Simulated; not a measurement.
# MoO6CoSr2, PBE: a self-consistent calculation at fixed positions

Program: an electronic-structure code (development build), plane waves with its own PAW datasets. The cell is disordered. It was generated, and needn't be a real material.

## Input

Lengths are in Å, energies in eV and positions fractional. Keys for the starting density, mixing and convergence are left out.

```yaml
crystal:
  lattice:
    - [5.774007, 1.079296, 0.596283]
    - [0.453095, 5.739309, -0.639312]
    - [0.041453, -0.567566, 4.256458]
  atoms:
    - { symbol: Mo, position: [0.363646, 0.983693, 0.251066] }
    - { symbol: O, position: [0.972384, 0.050384, 0.213298] }
    - { symbol: O, position: [0.104748, 0.151121, 0.877894] }
    - { symbol: O, position: [0.759119, 0.774437, 0.089367] }
    - { symbol: O, position: [0.566133, 0.722571, 0.511682] }
    - { symbol: O, position: [0.625891, 0.436255, 0.258824] }
    - { symbol: O, position: [0.102714, 0.850903, 0.842557] }
    - { symbol: Co, position: [0.396526, 0.563927, 0.812693] }
    - { symbol: Sr, position: [0.710013, 0.085576, 0.753153] }
    - { symbol: Sr, position: [0.98088, 0.479357, 0.537226] }
kpoints:
  mp_grid: { grid: [3, 4, 5], shift: [0.5, 0.0, 0.5] }
magnetization:
  spin_polarized: false
scf:
  occupations: { method: fermi_dirac }
  lower_state_search: "off"
hamiltonian:
  pseudopotentials: { kind: paw }
  xc: pbe
basis:
  ecutwfc: 420
```

## Result

- Free energy: -20560.5142 eV per cell, -2056.0514 eV per atom (its zero depends on the PAW datasets)
- Energy extrapolated to zero smearing: -20560.3314 eV per cell
- Valence electrons: 87
- k-points at the start of the run: 31
- Spin: not polarised

Electrons near each atom are the smooth valence density's integral over a sphere (radii in Å: Mo 1.40, O 0.95, Co 1.39, Sr 1.40). The spheres may overlap, only waves up to 11 Å⁻¹ are summed, and the values aren't ionic charges.

| Atom | Electrons |
|---|---|
| Mo 1 | 12.31 |
| O 2 | 5.52 |
| O 3 | 5.47 |
| O 4 | 5.48 |
| O 5 | 5.52 |
| O 6 | 5.44 |
| O 7 | 5.51 |
| Co 8 | 16.39 |
| Sr 9 | 8.21 |
| Sr 10 | 8.14 |

Long-wave Fourier components of the smooth valence density, as the integral over the cell of the density times exp(-iG·r), in electrons:

| h k l | d, Å | Re | Im |
|---|---|---|---|
| 1 0 0 | 5.654 | -8.53 | -3.62 |
| 0 1 0 | 5.405 | 2.68 | 9.27 |
| 1 1 0 | 4.591 | 11.9 | -10.6 |
| 0 0 1 | 4.120 | 6.04 | 6.41 |
| 0 1 -1 | 3.810 | 9.77 | 14.7 |
| 1 0 1 | 3.603 | 7.57 | -5.11 |
| 1 -1 0 | 3.459 | 8.85 | 8.51 |
| 1 1 -1 | 3.239 | 23.7 | -8.57 |
| 1 0 -1 | 3.110 | -5.54 | -4.18 |
| 1 -1 1 | 3.085 | -6.20 | 2.62 |
| 0 1 1 | 2.919 | 2.62 | -10.6 |
| 1 1 1 | 2.918 | -3.36 | 17.6 |
| 2 1 0 | 2.849 | -12.6 | -5.52 |
| 2 0 0 | 2.827 | 7.19 | 4.62 |

This state isn't known to be the ground state. Spin polarisation was switched off, and a magnetic state may lie much lower.
